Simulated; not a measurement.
# OsN, a composed functional: a self-consistent calculation at fixed positions

Program: an electronic-structure code (development build), plane waves with its own PAW datasets. The cell is a known structure type with other elements put in, then strained and with its atoms displaced. It was generated, and needn't be a real material.

## Input

Lengths are in Å, energies in eV and positions fractional. Keys for the starting density, mixing and convergence are left out.

```yaml
crystal:
  lattice:
    - [2.821283, 0.032406, -0.003346]
    - [0.032406, 2.841838, -0.043631]
    - [-0.003346, -0.043631, 2.82222]
  atoms:
    - { symbol: Os, position: [0.496764, 0.477709, 0.495684] }
    - { symbol: "N", position: [0.989164, 0.994879, 0.991781] }
kpoints:
  mp_grid: { grid: [6, 6, 6], shift: [0.5, 0.5, 0.5] }
magnetization:
  spin_polarized: false
scf:
  occupations: { method: methfessel_paxton, width: 0.1771 }
  lower_state_search: "off"
hamiltonian:
  pseudopotentials: { kind: paw }
  xc:
    exchange: { pbe: { weight: 1.0, kappa: 0.904, mu: 0.1429 } }
    correlation: pbe
basis:
  ecutwfc: 420
```

## Result

- Free energy: -11643.7097 eV per cell, -5821.8548 eV per atom (its zero depends on the PAW datasets)
- Energy extrapolated to zero smearing: -11643.7094 eV per cell
- Valence electrons: 21
- k-points at the start of the run: 108
- Spin: not polarised

Electrons near each atom are the smooth valence density's integral over a sphere (radii in Å: Os 1.40, N 1.02). The spheres may overlap, only waves up to 11 Å⁻¹ are summed, and the values aren't ionic charges.

| Atom | Electrons |
|---|---|
| Os 1 | 14.65 |
| N 2 | 4.56 |

Long-wave Fourier components of the smooth valence density, as its integral over the cell times exp(-iG·r), in electrons:

| h k l | d, Å | Re | Im |
|---|---|---|---|
| 0 1 0 | 2.840 | -5.29 | -1.08 |
| 0 0 1 | 2.821 | -5.33 | -0.07 |
| 1 0 0 | 2.821 | -5.33 | 0.04 |
| 0 1 -1 | 2.033 | 7.20 | 0.56 |
| 1 1 0 | 2.025 | 7.11 | 1.03 |
| 1 0 -1 | 1.997 | 7.02 | -0.01 |
| 1 0 1 | 1.993 | 6.97 | 0.47 |
| 1 -1 0 | 1.979 | 6.88 | -0.54 |
| 0 1 1 | 1.972 | 6.80 | 0.99 |
| 1 1 -1 | 1.663 | -2.10 | -0.39 |
| 1 -1 1 | 1.636 | -2.05 | 0.41 |
| 1 1 1 | 1.627 | -1.99 | -0.42 |
| 1 -1 -1 | 1.605 | -1.95 | 0.44 |
| 0 2 0 | 1.420 | 2.92 | 0.66 |

This state isn't known to be the ground state.
